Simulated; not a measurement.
# Ga4Sb4, r2SCAN: a self-consistent calculation at fixed positions

Program: an electronic-structure code (development build), plane waves with its own PAW datasets. The cell is strained, with displaced atoms. It was generated, and needn't be a real material.

## Input

Lengths are in Å, energies in eV and positions fractional. Keys for the starting density, mixing and convergence are left out.

```yaml
crystal:
  lattice:
    - [-6.10567, -0.000161, -0.025502]
    - [0.025502, 0.058459, 6.184082]
    - [-3.039923, 6.238045, 3.13775]
  atoms:
    - { symbol: Ga, position: [0.008373, 0.005399, 0.971353] }
    - { symbol: Ga, position: [0.489007, 0.494599, 0.013004] }
    - { symbol: Ga, position: [0.240667, 0.752026, 0.501279] }
    - { symbol: Ga, position: [0.759005, 0.251621, 0.486497] }
    - { symbol: Sb, position: [0.635474, 0.125853, 0.237513] }
    - { symbol: Sb, position: [0.13306, 0.636197, 0.240277] }
    - { symbol: Sb, position: [0.878156, 0.869386, 0.754992] }
    - { symbol: Sb, position: [0.381436, 0.373535, 0.737346] }
kpoints:
  mp_grid: { grid: [4, 4, 3], shift: [0.0, 0.0, 0.5] }
magnetization:
  spin_polarized: false
scf:
  occupations: { method: fermi_dirac, width: 0.0485 }
  lower_state_search: "off"
hamiltonian:
  pseudopotentials: { kind: paw }
  xc: r2scan
basis:
  ecutwfc: 500
```

## Result

- Free energy: -41159.2386 eV per cell, -5144.9048 eV per atom (its zero depends on the PAW datasets)
- Energy extrapolated to zero smearing: -41159.2386 eV per cell
- Valence electrons: 112
- k-points at the start of the run: 26
- Spin: not polarised

Electrons near each atom are the smooth valence density's integral over a sphere (radii in Å: Ga 1.40, Sb 1.40). The spheres may overlap, only waves up to 11 Å⁻¹ are summed, and the values aren't ionic charges.

| Atom | Electrons |
|---|---|
| Ga 1 | 12.10 |
| Ga 2 | 12.02 |
| Ga 3 | 12.02 |
| Ga 4 | 11.98 |
| Sb 5 | 13.18 |
| Sb 6 | 13.21 |
| Sb 7 | 13.24 |
| Sb 8 | 13.17 |

Long-wave Fourier components of the smooth valence density, as its integral over the cell times exp(-iG·r), in electrons:

| h k l | d, Å | Re | Im |
|---|---|---|---|
| 0 0 1 | 6.208 | 0.99 | 0.26 |
| 0 1 1 | 5.577 | 0.28 | 2.25 |
| 0 1 0 | 5.494 | 0.39 | -0.01 |
| 1 0 1 | 5.479 | 0.45 | 2.38 |
| 1 0 0 | 5.479 | 1.28 | -1.07 |
| 1 -1 0 | 4.363 | 0.02 | -0.81 |
| 1 1 1 | 4.327 | -0.05 | -0.33 |
| 1 -1 -1 | 3.592 | 35.9 | -41.9 |
| 1 1 2 | 3.572 | 40.8 | -37.1 |
| 1 -1 1 | 3.547 | 38.9 | 42.4 |
| 1 1 0 | 3.528 | 41.3 | 40.0 |
| 0 1 2 | 3.470 | -0.69 | 4.99 |
| 1 0 2 | 3.426 | -2.38 | 5.29 |
| 1 0 -1 | 3.426 | -1.38 | -2.50 |

This state isn't known to be the ground state.
